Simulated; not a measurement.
# Na2O2Pt, r2SCAN: a self-consistent calculation at fixed positions

Program: an electronic-structure code (development build), plane waves with its own PAW datasets. The cell is disordered. It was generated, and needn't be a real material.

## Input

Lengths are in Å, energies in eV and positions fractional. Keys for the starting density, mixing and convergence are left out.

```yaml
crystal:
  lattice:
    - [5.114924, -0.619641, 0.329556]
    - [-0.015519, 3.515982, 1.017955]
    - [0.50796, -0.036995, 4.340732]
  atoms:
    - { symbol: Na, position: [0.431926, 0.621369, 0.813847] }
    - { symbol: Na, position: [0.738174, 0.327087, 0.314712] }
    - { symbol: O, position: [0.158313, 0.142295, 0.253403] }
    - { symbol: O, position: [0.34486, 0.781568, 0.296734] }
    - { symbol: Pt, position: [0.971688, 0.012522, 0.835023] }
kpoints:
  mp_grid: { grid: [4, 5, 5], shift: [0.5, 0.0, 0.0] }
magnetization:
  spin_polarized: false
scf:
  occupations: { method: gaussian, width: 0.013 }
  lower_state_search: "off"
hamiltonian:
  pseudopotentials: { kind: paw }
  xc: r2scan
basis:
  ecutwfc: 500
```

## Result

- Free energy: -16645.8742 eV per cell, -3329.1748 eV per atom (its zero depends on the PAW datasets)
- Energy extrapolated to zero smearing: -16645.8742 eV per cell
- Valence electrons: 48
- k-points at the start of the run: 50
- Spin: not polarised

Electrons near each atom are the smooth valence density's integral over a sphere (radii in Å: Na 1.40, O 0.95, Pt 1.40). The spheres may overlap, only waves up to 11 Å⁻¹ are summed, and the values aren't ionic charges.

| Atom | Electrons |
|---|---|
| Na 1 | 8.43 |
| Na 2 | 8.39 |
| O 3 | 5.40 |
| O 4 | 5.43 |
| Pt 5 | 16.76 |

Long-wave Fourier components of the smooth valence density, as the integral over the cell of the density times exp(-iG·r), in electrons:

| h k l | d, Å | Re | Im |
|---|---|---|---|
| 1 0 0 | 5.015 | 6.90 | -1.82 |
| 0 0 1 | 4.112 | 5.47 | 1.84 |
| 1 0 1 | 3.581 | 4.09 | 3.80 |
| 0 1 0 | 3.483 | 7.72 | -1.23 |
| 0 1 1 | 3.150 | -3.45 | 7.09 |
| 1 -1 0 | 3.099 | 7.69 | 7.12 |
| 1 0 -1 | 2.889 | 3.81 | -5.45 |
| 1 1 1 | 2.695 | -3.53 | 8.79 |
| 1 1 0 | 2.670 | 22.8 | -10.2 |
| 1 -1 -1 | 2.641 | 18.1 | -10.2 |
| 2 0 0 | 2.508 | 3.32 | 7.09 |
| 2 0 1 | 2.381 | 0.72 | 21.2 |
| 0 1 -1 | 2.342 | 10.8 | -0.41 |
| 1 -1 1 | 2.337 | -0.82 | 17.1 |

This state isn't known to be the ground state.
